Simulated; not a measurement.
# P3Pr3Se2Y2, a composed functional: a self-consistent calculation at fixed positions

Program: an electronic-structure code (development build), plane waves with its own PAW datasets. The cell is a stack of two films. It was generated, and needn't be a real material.

## Input

Lengths are in Å, energies in eV and positions fractional. Keys for the starting density, mixing and convergence are left out.

```yaml
crystal:
  lattice:
    - [4.150652, 0.103187, -0.02551]
    - [2.164689, 3.550894, -0.047527]
    - [-0.110112, -0.173315, 18.695525]
  atoms:
    - { symbol: P, position: [0.471797, 0.754206, 0.145588] }
    - { symbol: P, position: [0.775568, 0.151852, 0.342889] }
    - { symbol: P, position: [0.119381, 0.451129, 0.549187] }
    - { symbol: Pr, position: [0.796347, 0.09099, 0.053441] }
    - { symbol: Pr, position: [0.166724, 0.408479, 0.240304] }
    - { symbol: Pr, position: [0.459755, 0.801409, 0.448772] }
    - { symbol: Se, position: [0.689184, 0.103877, 0.762872] }
    - { symbol: Se, position: [0.984058, 0.510082, 0.944394] }
    - { symbol: "Y", position: [0.029895, 0.456556, 0.668703] }
    - { symbol: "Y", position: [0.356496, 0.828135, 0.855242] }
kpoints:
  mp_grid: { grid: [5, 5, 1], shift: [0.5, 0.5, 0.5] }
magnetization:
  spin_polarized: false
scf:
  occupations: { method: fermi_dirac, width: 0.015 }
  lower_state_search: "off"
hamiltonian:
  pseudopotentials: { kind: paw }
  xc: { exchange: b88, correlation: lyp }
basis:
  ecutwfc: 420
```

## Result

- Free energy: -41835.9016 eV per cell, -4183.5902 eV per atom (its zero depends on the PAW datasets)
- Energy extrapolated to zero smearing: -41835.8763 eV per cell
- Valence electrons: 108
- k-points at the start of the run: 13
- Spin: not polarised

Electrons near each atom are the smooth valence density's integral over a sphere (radii in Å: P 1.39, Pr 1.40, Se 1.40, Y 1.40). The spheres may overlap, only waves up to 11 Å⁻¹ are summed, and the values aren't ionic charges.

| Atom | Electrons |
|---|---|
| P 1 | 4.60 |
| P 2 | 4.46 |
| P 3 | 4.70 |
| Pr 4 | 10.44 |
| Pr 5 | 10.37 |
| Pr 6 | 10.34 |
| Se 7 | 15.22 |
| Se 8 | 15.22 |
| Y 9 | 9.11 |
| Y 10 | 8.89 |

Long-wave Fourier components of the smooth valence density, as its integral over the cell times exp(-iG·r), in electrons:

| h k l | d, Å | Re | Im |
|---|---|---|---|
| 0 0 1 | 18.692 | 13.8 | 11.7 |
| 0 0 2 | 9.346 | -3.35 | 8.84 |
| 0 0 3 | 6.231 | 0.02 | -4.32 |
| 0 0 4 | 4.673 | 13.5 | 9.95 |
| 0 0 5 | 3.738 | -1.31 | -1.38 |
| 1 1 0 | 3.648 | -13.9 | 5.41 |
| 1 1 -1 | 3.593 | 5.28 | 7.93 |
| 1 1 1 | 3.567 | -5.70 | 2.16 |
| 0 1 0 | 3.495 | -4.27 | -4.01 |
| 1 0 0 | 3.490 | 8.31 | 5.60 |
| 0 1 -1 | 3.448 | -3.12 | -5.70 |
| 1 0 -1 | 3.431 | 18.9 | 4.82 |
| 1 0 1 | 3.431 | 1.61 | 9.08 |
| 0 1 1 | 3.424 | 0.53 | 1.49 |

This state isn't known to be the ground state.
